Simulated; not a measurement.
# Gd2Mn2Si2, PBE: a self-consistent calculation at fixed positions

Program: an electronic-structure code (development build), plane waves with its own PAW datasets. The cell is strained, with displaced atoms. It was generated, and needn't be a real material.

## Input

Lengths are in Å, energies in eV and positions fractional. Keys for the starting density, mixing and convergence are left out.

```yaml
crystal:
  lattice:
    - [3.95807, -0.0423, -0.055797]
    - [-0.0423, 3.956991, 0.028872]
    - [-0.099478, 0.051475, 7.185097]
  atoms:
    - { symbol: Gd, position: [0.234933, 0.237155, 0.658203] }
    - { symbol: Gd, position: [0.752231, 0.738412, 0.338529] }
    - { symbol: Mn, position: [0.752384, 0.251121, 0.003951] }
    - { symbol: Mn, position: [0.249784, 0.7591, 0.99536] }
    - { symbol: Si, position: [0.234893, 0.253863, 0.216559] }
    - { symbol: Si, position: [0.738152, 0.735701, 0.775612] }
kpoints:
  mp_grid: { grid: [5, 5, 3], shift: [0.0, 0.0, 0.0] }
magnetization:
  spin_polarized: false
scf:
  occupations: { method: fermi_dirac }
  lower_state_search: "off"
hamiltonian:
  pseudopotentials: { kind: paw }
  xc: pbe
basis:
  ecutwfc: 420
```

## Result

- Free energy: -27721.8392 eV per cell, -4620.3065 eV per atom (its zero depends on the PAW datasets)
- Energy extrapolated to zero smearing: -27720.9455 eV per cell
- Valence electrons: 74
- k-points at the start of the run: 38
- Spin: not polarised

Electrons near each atom are the smooth valence density's integral over a sphere (radii in Å: Gd 1.40, Mn 1.40, Si 1.40). The spheres may overlap, only waves up to 11 Å⁻¹ are summed, and the values aren't ionic charges.

| Atom | Electrons |
|---|---|
| Gd 1 | 15.93 |
| Gd 2 | 15.93 |
| Mn 3 | 14.56 |
| Mn 4 | 14.54 |
| Si 5 | 3.55 |
| Si 6 | 3.51 |

Long-wave Fourier components of the smooth valence density, as its integral over the cell times exp(-iG·r), in electrons:

| h k l | d, Å | Re | Im |
|---|---|---|---|
| 0 0 1 | 7.182 | 11.9 | -0.09 |
| 1 0 0 | 3.956 | 1.63 | 0.06 |
| 0 1 0 | 3.956 | 0.47 | -0.02 |
| 0 0 2 | 3.591 | 9.40 | -0.28 |
| 1 0 -1 | 3.507 | -18.0 | -0.42 |
| 0 1 1 | 3.486 | 16.6 | 1.56 |
| 0 1 -1 | 3.445 | -15.6 | -1.35 |
| 1 0 1 | 3.425 | 16.8 | 0.62 |
| 1 -1 0 | 2.827 | 1.73 | -1.12 |
| 1 1 0 | 2.768 | -1.34 | -3.27 |
| 1 0 -2 | 2.696 | 16.4 | 0.37 |
| 0 1 2 | 2.678 | -18.1 | -1.70 |
| 1 -1 -1 | 2.658 | -28.3 | -0.01 |
| 0 1 -2 | 2.641 | 18.9 | 0.90 |

This state isn't known to be the ground state.
